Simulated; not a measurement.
# Ni4F8, r2SCAN +U: a self-consistent calculation at fixed positions

Program: an electronic-structure code (development build), plane waves with its own PAW datasets. The cell matches entry 9009077 of the Crystallography Open Database, at 1.003 times its volume per atom.

## Input

Lengths are in Å, energies in eV and positions fractional. Keys for the starting density, mixing and convergence are left out.

```yaml
crystal:
  lattice:
    - [4.65578081, 0.0, 0.0]
    - [0.0, 4.65578081, 0.0]
    - [0.0, 0.0, 6.17407032]
  atoms:
    - { symbol: Ni, position: [0.0, 0.0, 0.0] }
    - { symbol: Ni, position: [0.0, 0.0, 0.5] }
    - { symbol: Ni, position: [0.5, 0.5, 0.25] }
    - { symbol: Ni, position: [0.5, 0.5, 0.75] }
    - { symbol: F, position: [0.302, 0.302, 0.0] }
    - { symbol: F, position: [0.302, 0.302, 0.5] }
    - { symbol: F, position: [0.198, 0.802, 0.25] }
    - { symbol: F, position: [0.198, 0.802, 0.75] }
    - { symbol: F, position: [0.698, 0.698, 0.0] }
    - { symbol: F, position: [0.698, 0.698, 0.5] }
    - { symbol: F, position: [0.802, 0.198, 0.25] }
    - { symbol: F, position: [0.802, 0.198, 0.75] }
kpoints:
  mp_grid: { grid: [4, 4, 3], shift: [0.5, 0.5, 0.5] }
magnetization:
  spin_polarized: true
scf:
  occupations: { method: fermi_dirac, width: 0.0181 }
hamiltonian:
  pseudopotentials: { kind: paw }
  xc: r2scan
  hubbard:
    projectors: all-electron-ortho-atomic
    sites: [{ species: Ni, l: d, u: 5.29, j: 0.82 }]
basis:
  ecutwfc: 500
```

## Result

- Free energy: -29862.7127 eV per cell, -2488.5594 eV per atom (its zero depends on the PAW datasets)
- Energy extrapolated to zero smearing: -29862.7127 eV per cell
- Valence electrons: 128
- k-points at the start of the run: 24 (the crystal's symmetry wasn't imposed)
- Spin: collinear
- Total spin moment of the cell: about 0.0 μB

Electrons near each atom are the smooth valence density's integral over a sphere (radii in Å: Ni 1.38, F 0.96). The spheres may overlap, only waves up to 11 Å⁻¹ are summed, and the values aren't ionic charges. The spin moments are the program's own, from other spheres that don't overlap.

| Atom | Electrons | Spin moment, μB |
|---|---|---|
| Ni 1 | 17.50 | -1.78 |
| Ni 2 | 17.50 | -1.78 |
| Ni 3 | 17.50 | 1.78 |
| Ni 4 | 17.50 | 1.78 |
| F 5 | 6.78 | 0.02 |
| F 6 | 6.78 | 0.02 |
| F 7 | 6.78 | -0.02 |
| F 8 | 6.78 | -0.02 |
| F 9 | 6.78 | 0.02 |
| F 10 | 6.78 | 0.02 |
| F 11 | 6.78 | -0.02 |
| F 12 | 6.78 | -0.02 |

Long-wave Fourier components of the smooth valence density, as its integral over the cell times exp(-iG·r), in electrons:

| h k l | d, Å | Re | Im |
|---|---|---|---|
| 1 1 0 | 3.292 | 60.2 | 0.00 |
| 1 -1 0 | 3.292 | 60.2 | 0.00 |
| 0 1 2 | 2.573 | 36.8 | 0.00 |
| 0 1 -2 | 2.573 | 36.8 | 0.00 |
| 1 0 2 | 2.573 | 36.8 | 0.00 |
| 1 0 -2 | 2.573 | 36.8 | 0.00 |
| 0 2 0 | 2.328 | 17.5 | 0.00 |
| 2 0 0 | 2.328 | 17.5 | 0.00 |
| 1 1 2 | 2.252 | -32.3 | 0.00 |
| 1 1 -2 | 2.252 | -32.3 | 0.00 |
| 1 -1 2 | 2.252 | 32.3 | 0.00 |
| 1 -1 -2 | 2.252 | 32.3 | 0.00 |
| 1 2 0 | 2.082 | 19.3 | 0.00 |
| 1 -2 0 | 2.082 | -19.3 | 0.00 |

This state isn't known to be the ground state.
